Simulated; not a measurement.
# Co2Br8, r2SCAN0: a self-consistent calculation at fixed positions

Program: an electronic-structure code (development build), plane waves with its own PAW datasets. The cell is a known structure type with other elements put in, at an estimated volume. It was generated, and needn't be a real material.

## Input

Lengths are in Å, energies in eV and positions fractional. Keys for the starting density, mixing and convergence are left out.

```yaml
crystal:
  lattice:
    - [-4.206911, 4.206911, 3.707492]
    - [4.206911, -4.206911, 3.707492]
    - [4.206911, 4.206911, -3.707492]
  atoms:
    - { symbol: Co, position: [0.125, 0.875, 0.25] }
    - { symbol: Co, position: [0.875, 0.125, 0.75] }
    - { symbol: Br, position: [0.356, 0.795, 0.561] }
    - { symbol: Br, position: [0.795, 0.734, 0.439] }
    - { symbol: Br, position: [0.734, 0.795, 0.939] }
    - { symbol: Br, position: [0.795, 0.356, 0.061] }
    - { symbol: Br, position: [0.644, 0.205, 0.439] }
    - { symbol: Br, position: [0.205, 0.644, 0.939] }
    - { symbol: Br, position: [0.266, 0.205, 0.061] }
    - { symbol: Br, position: [0.205, 0.266, 0.561] }
kpoints:
  mp_grid: { grid: [2, 2, 2], shift: [0, 0, 0] }
magnetization:
  spin_polarized: false
scf:
  occupations: { method: fermi_dirac }
hamiltonian:
  pseudopotentials: { kind: paw }
  xc: r2scan0
basis:
  ecutwfc: 500
```

## Result

The hybrid ran on the mesh above. Its free energy and density were then corrected to a 3×3×3 mesh, by adding the change that an r2SCAN run showed between the two meshes.

- Free energy: -32591.1470 eV per cell, -3259.1147 eV per atom (its zero depends on the PAW datasets)
- Valence electrons: 90
- k-points at the start of the run: 4
- Spin: not polarised

Electrons near each atom are the smooth valence density's integral over a sphere (radii in Å: Co 1.39, Br 1.40). The spheres may overlap, only waves up to 11 Å⁻¹ are summed, and the values aren't ionic charges.

| Atom | Electrons |
|---|---|
| Co 1 | 15.75 |
| Co 2 | 15.75 |
| Br 3 | 5.93 |
| Br 4 | 5.93 |
| Br 5 | 5.93 |
| Br 6 | 5.93 |
| Br 7 | 5.93 |
| Br 8 | 5.93 |
| Br 9 | 5.93 |
| Br 10 | 5.93 |

Long-wave Fourier components of the smooth valence density, as its integral over the cell times exp(-iG·r), in electrons:

| h k l | d, Å | Re | Im |
|---|---|---|---|
| 0 1 0 | 5.563 | 19.7 | 0.00 |
| 0 1 -1 | 5.563 | -19.7 | 0.00 |
| 1 0 0 | 5.563 | 19.7 | 0.00 |
| 1 0 -1 | 5.563 | 19.7 | 0.00 |
| 1 -1 1 | 4.207 | -32.7 | 0.00 |
| 1 -1 -1 | 4.207 | 32.7 | 0.00 |
| 0 1 1 | 3.356 | 10.9 | 0.00 |
| 0 1 -2 | 3.356 | -10.9 | 0.00 |
| 1 0 1 | 3.356 | -10.9 | 0.00 |
| 1 0 -2 | 3.356 | -10.9 | 0.00 |
| 1 -2 0 | 3.356 | -10.9 | 0.00 |
| 1 -2 1 | 3.356 | -10.9 | 0.00 |
| 2 -1 0 | 3.356 | -10.9 | 0.00 |
| 2 -1 -1 | 3.356 | 10.9 | 0.00 |

This state isn't known to be the ground state.
